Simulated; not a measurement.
# ThAs, PBEsol: a self-consistent calculation at fixed positions

Program: an electronic-structure code (development build), plane waves with its own PAW datasets. The cell is a known structure type with other elements put in, then strained and with its atoms displaced. It was generated, and needn't be a real material.

## Input

Lengths are in Å, energies in eV and positions fractional. Keys for the starting density, mixing and convergence are left out.

```yaml
crystal:
  lattice:
    - [1.6e-05, 2.98005, 2.979614]
    - [2.979862, 1.2e-05, 2.979618]
    - [2.979872, 2.980065, 1.0e-06]
  atoms:
    - { symbol: Th, position: [0.953106, 0.010345, 0.998771] }
    - { symbol: As, position: [0.592099, 0.523644, 0.393682] }
kpoints:
  mp_grid: { grid: [5, 5, 5], shift: [0.0, 0.0, 0.0] }
magnetization:
  spin_polarized: false
scf:
  occupations: { method: fermi_dirac }
  lower_state_search: "off"
hamiltonian:
  pseudopotentials: { kind: paw }
  xc: pbesol
basis:
  ecutwfc: 420
```

## Result

- Free energy: -17870.7850 eV per cell, -8935.3925 eV per atom (its zero depends on the PAW datasets)
- Energy extrapolated to zero smearing: -17870.7601 eV per cell
- Valence electrons: 27
- k-points at the start of the run: 63
- Spin: not polarised

Electrons near each atom are the smooth valence density's integral over a sphere (radii in Å: Th 1.40, As 1.40). The spheres may overlap, only waves up to 11 Å⁻¹ are summed, and the values aren't ionic charges.

| Atom | Electrons |
|---|---|
| Th 1 | 8.67 |
| As 2 | 14.51 |

Long-wave Fourier components of the smooth valence density, as its integral over the cell times exp(-iG·r), in electrons:

| h k l | d, Å | Re | Im |
|---|---|---|---|
| 1 1 1 | 3.441 | -6.24 | 1.82 |
| 0 0 1 | 3.441 | -3.74 | -6.84 |
| 0 1 0 | 3.441 | -6.01 | 1.33 |
| 1 0 0 | 3.441 | -4.53 | 7.50 |
| 1 0 1 | 2.980 | 13.6 | 2.01 |
| 0 1 1 | 2.980 | 12.5 | 4.80 |
| 1 1 0 | 2.980 | 11.1 | -5.84 |
| 1 1 2 | 2.107 | 7.49 | 4.64 |
| 1 -1 0 | 2.107 | 8.12 | -2.68 |
| 0 1 -1 | 2.107 | 6.45 | -5.58 |
| 2 1 1 | 2.107 | 7.18 | -3.82 |
| 1 2 1 | 2.107 | 8.60 | -1.33 |
| 1 0 -1 | 2.107 | 3.66 | -6.76 |
| 1 0 2 | 1.797 | -4.04 | -4.25 |

This state isn't known to be the ground state.
